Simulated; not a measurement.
# Ba3O8P2, PBEsol: a self-consistent calculation at fixed positions

Program: an electronic-structure code (development build), plane waves with its own PAW datasets. The cell matches entry 8103717 of the Crystallography Open Database, at 0.992 times its volume per atom.

## Input

Lengths are in Å, energies in eV and positions fractional. Keys for the starting density, mixing and convergence are left out.

```yaml
crystal:
  lattice:
    - [2.02355, -5.192811, 0.0]
    - [2.02355, -2.202133, -4.702755]
    - [5.651096, 5.192811, 0.0]
  atoms:
    - { symbol: Ba, position: [0.416, 0.792, 0.624] }
    - { symbol: Ba, position: [0.584, 0.208, 0.376] }
    - { symbol: O, position: [0.674, 0.663, 0.011] }
    - { symbol: O, position: [0.326, 0.337, 0.989] }
    - { symbol: Ba, position: [0.0, 0.0, 0.0] }
    - { symbol: O, position: [0.027, 0.258, 0.312] }
    - { symbol: O, position: [0.027, 0.715, 0.312] }
    - { symbol: O, position: [0.57, 0.715, 0.312] }
    - { symbol: O, position: [0.973, 0.742, 0.688] }
    - { symbol: O, position: [0.43, 0.285, 0.688] }
    - { symbol: O, position: [0.973, 0.285, 0.688] }
    - { symbol: P, position: [0.824, 0.588, 0.236] }
    - { symbol: P, position: [0.176, 0.412, 0.764] }
kpoints:
  mp_grid: { grid: [4, 4, 3], shift: [0.5, 0.0, 0.5] }
magnetization:
  spin_polarized: false
scf:
  occupations: { method: gaussian, width: 0.0158 }
  lower_state_search: "off"
hamiltonian:
  pseudopotentials: { kind: paw }
  xc: pbesol
basis:
  ecutwfc: 420
```

## Result

- Free energy: -23572.7577 eV per cell, -1813.2891 eV per atom (its zero depends on the PAW datasets)
- Energy extrapolated to zero smearing: -23572.7577 eV per cell
- Valence electrons: 88
- k-points at the start of the run: 16
- Spin: not polarised

Electrons near each atom are the smooth valence density's integral over a sphere (radii in Å: Ba 1.40, O 0.95, P 1.39). The spheres may overlap, only waves up to 11 Å⁻¹ are summed, and the values aren't ionic charges.

| Atom | Electrons |
|---|---|
| Ba 1 | 7.40 |
| Ba 2 | 7.40 |
| O 3 | 5.81 |
| O 4 | 5.81 |
| Ba 5 | 7.35 |
| O 6 | 5.86 |
| O 7 | 5.86 |
| O 8 | 5.86 |
| O 9 | 5.86 |
| O 10 | 5.86 |
| O 11 | 5.86 |
| P 12 | 9.36 |
| P 13 | 9.36 |

Long-wave Fourier components of the smooth valence density, as its integral over the cell times exp(-iG·r), in electrons:

| h k l | d, Å | Re | Im |
|---|---|---|---|
| 0 0 1 | 6.968 | -4.25 | 0.00 |
| 0 1 0 | 4.703 | -6.72 | 0.00 |
| 1 0 -1 | 4.703 | -6.72 | 0.00 |
| 1 1 0 | 4.703 | -6.72 | 0.00 |
| 0 1 1 | 4.382 | 4.79 | 0.00 |
| 1 0 0 | 4.382 | 4.79 | 0.00 |
| 1 1 -1 | 4.382 | 4.79 | 0.00 |
| 0 1 -1 | 3.546 | -6.20 | 0.00 |
| 1 0 -2 | 3.546 | -6.20 | 0.00 |
| 1 1 1 | 3.546 | -6.20 | 0.00 |
| 0 0 2 | 3.484 | -10.7 | 0.00 |
| 0 1 2 | 3.160 | 7.47 | 0.00 |
| 1 0 1 | 3.160 | 7.47 | 0.00 |
| 1 1 -2 | 3.160 | 7.47 | 0.00 |

This state isn't known to be the ground state.
